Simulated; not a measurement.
# GaNi3N, B3LYP: a self-consistent calculation at fixed positions

Program: an electronic-structure code (development build), plane waves with its own PAW datasets. The cell is a known structure type with other elements put in, then strained and with its atoms displaced. It was generated, and needn't be a real material.

## Input

Lengths are in Å, energies in eV and positions fractional. Keys for the starting density, mixing and convergence are left out.

```yaml
crystal:
  lattice:
    - [3.578128, -0.005536, 0.001576]
    - [-0.005536, 3.611157, 0.032382]
    - [0.001576, 0.032382, 3.582113]
  atoms:
    - { symbol: Ga, position: [0.019726, 0.007819, 0.064199] }
    - { symbol: Ni, position: [0.034921, 0.499744, 0.505842], spin: 2.0 }
    - { symbol: Ni, position: [0.485314, 0.967078, 0.521079], spin: 2.0 }
    - { symbol: Ni, position: [0.502185, 0.485747, 0.987799], spin: 2.0 }
    - { symbol: "N", position: [0.476716, 0.49946, 0.489922] }
kpoints:
  mp_grid: { grid: [3, 3, 3], shift: [0, 0, 0] }
magnetization:
  spin_polarized: true
scf:
  occupations: { method: fermi_dirac }
hamiltonian:
  pseudopotentials: { kind: paw }
  xc: b3lyp
basis:
  ecutwfc: 420
```

## Result

The hybrid ran on the mesh above. Its free energy and density were then corrected to a 5×5×5 mesh, by adding the change that a BLYP run showed between the two meshes.

- Free energy: -21712.1763 eV per cell, -4342.4353 eV per atom (its zero depends on the PAW datasets)
- Valence electrons: 72
- k-points at the start of the run: 14
- Spin: collinear, with every site's spin moment under 0.01 μB

Electrons near each atom are the smooth valence density's integral over a sphere (radii in Å: Ga 1.40, Ni 1.38, N 1.02). The spheres may overlap, only waves up to 11 Å⁻¹ are summed, and the values aren't ionic charges.

| Atom | Electrons |
|---|---|
| Ga 1 | 12.44 |
| Ni 2 | 19.29 |
| Ni 3 | 19.03 |
| Ni 4 | 18.98 |
| N 5 | 5.79 |

Long-wave Fourier components of the smooth valence density, as its integral over the cell times exp(-iG·r), in electrons:

| h k l | d, Å | Re | Im |
|---|---|---|---|
| 0 1 0 | 3.611 | -8.85 | 1.19 |
| 0 0 1 | 3.582 | -9.24 | -0.54 |
| 1 0 0 | 3.578 | -8.88 | -6.17 |
| 0 1 1 | 2.566 | -2.09 | -6.93 |
| 1 -1 0 | 2.546 | -1.17 | 2.70 |
| 1 1 0 | 2.538 | -0.77 | -1.03 |
| 1 0 1 | 2.533 | -2.21 | -1.65 |
| 1 0 -1 | 2.530 | -1.83 | 8.74 |
| 0 1 -1 | 2.520 | -1.27 | -1.20 |
| 1 -1 -1 | 2.087 | 36.9 | -1.65 |
| 1 1 1 | 2.084 | 35.8 | -3.66 |
| 1 -1 1 | 2.063 | 35.8 | -9.44 |
| 1 1 -1 | 2.058 | 35.9 | 3.98 |
| 0 2 0 | 1.805 | 36.0 | 5.03 |

This state isn't known to be the ground state.
